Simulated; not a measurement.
# Cd3Nb, PBEsol with spin-orbit coupling: a self-consistent calculation at fixed positions

Program: an electronic-structure code (development build), plane waves with its own PAW datasets. The cell is a crystal's, with a point defect. It was generated, and needn't be a real material.

## Input

Lengths are in Å, energies in eV and positions fractional. Keys for the starting density, mixing and convergence are left out.

```yaml
crystal:
  lattice:
    - [4.243123, 0.000836, 0.009839]
    - [0.000836, 4.240377, -0.00581]
    - [0.009839, -0.00581, 4.308521]
  atoms:
    - { symbol: Cd, position: [0.004764, 0.465985, 0.471886] }
    - { symbol: Cd, position: [0.520475, 0.032242, 0.473395] }
    - { symbol: Nb, position: [0.591585, 0.571056, 0.91774], spin: 1, spin_axis: [-0.55116, 0.80234, -0.22907] }
    - { symbol: Cd, position: [0.987415, 0.997603, 0.029403] }
kpoints:
  mp_grid: { grid: [4, 4, 4], shift: [0.0, 0.5, 0.0] }
magnetization:
  noncollinear: true
  spin_orbit: true
scf:
  occupations: { method: fermi_dirac, width: 0.0188 }
hamiltonian:
  pseudopotentials: { kind: paw_fr }
  xc: pbesol
basis:
  ecutwfc: 420
```

## Result

- Free energy: -29054.6304 eV per cell, -7263.6576 eV per atom (its zero depends on the PAW datasets)
- Energy extrapolated to zero smearing: -29054.6291 eV per cell
- Valence electrons: 73
- k-points at the start of the run: 64
- Spin: spinor wavefunctions
- Total spin moment of the cell: about (0.0, 0.0, 0.0) μB

Electrons near each atom are the smooth valence density's integral over a sphere (radii in Å: Cd 1.40, Nb 1.40). The spheres may overlap, only waves up to 11 Å⁻¹ are summed, and the values aren't ionic charges. The spin moments are the program's own, under a smooth weight round each atom that overlaps its neighbours', so an atom can show some of a neighbour's spin and they needn't add up to the total.

| Atom | Electrons | Spin moment (x, y, z), μB |
|---|---|---|
| Cd 1 | 18.99 | 0.00, 0.00, 0.00 |
| Cd 2 | 18.97 | 0.00, 0.00, 0.00 |
| Nb 3 | 11.28 | -0.01, 0.01, 0.00 |
| Cd 4 | 19.03 | 0.00, 0.00, 0.00 |

Long-wave Fourier components of the smooth valence density, as the integral over the cell of the density times exp(-iG·r), in electrons:

| h k l | d, Å | Re | Im |
|---|---|---|---|
| 0 0 1 | 4.309 | -7.99 | -3.93 |
| 1 0 0 | 4.243 | 8.52 | 7.89 |
| 0 1 0 | 4.240 | 7.90 | -2.44 |
| 1 0 1 | 3.030 | 6.84 | -2.47 |
| 0 1 -1 | 3.026 | 10.3 | 13.7 |
| 0 1 1 | 3.018 | 5.57 | 2.87 |
| 1 0 -1 | 3.016 | 9.70 | 8.36 |
| 1 1 0 | 3.000 | -9.14 | -2.55 |
| 1 -1 0 | 2.999 | -6.40 | 2.23 |
| 1 -1 1 | 2.467 | 38.9 | 2.56 |
| 1 1 1 | 2.463 | 38.0 | -1.37 |
| 1 1 -1 | 2.460 | 32.7 | -7.39 |
| 1 -1 -1 | 2.455 | 37.1 | -6.04 |
| 0 0 2 | 2.154 | 30.4 | 6.75 |

This state isn't known to be the ground state.
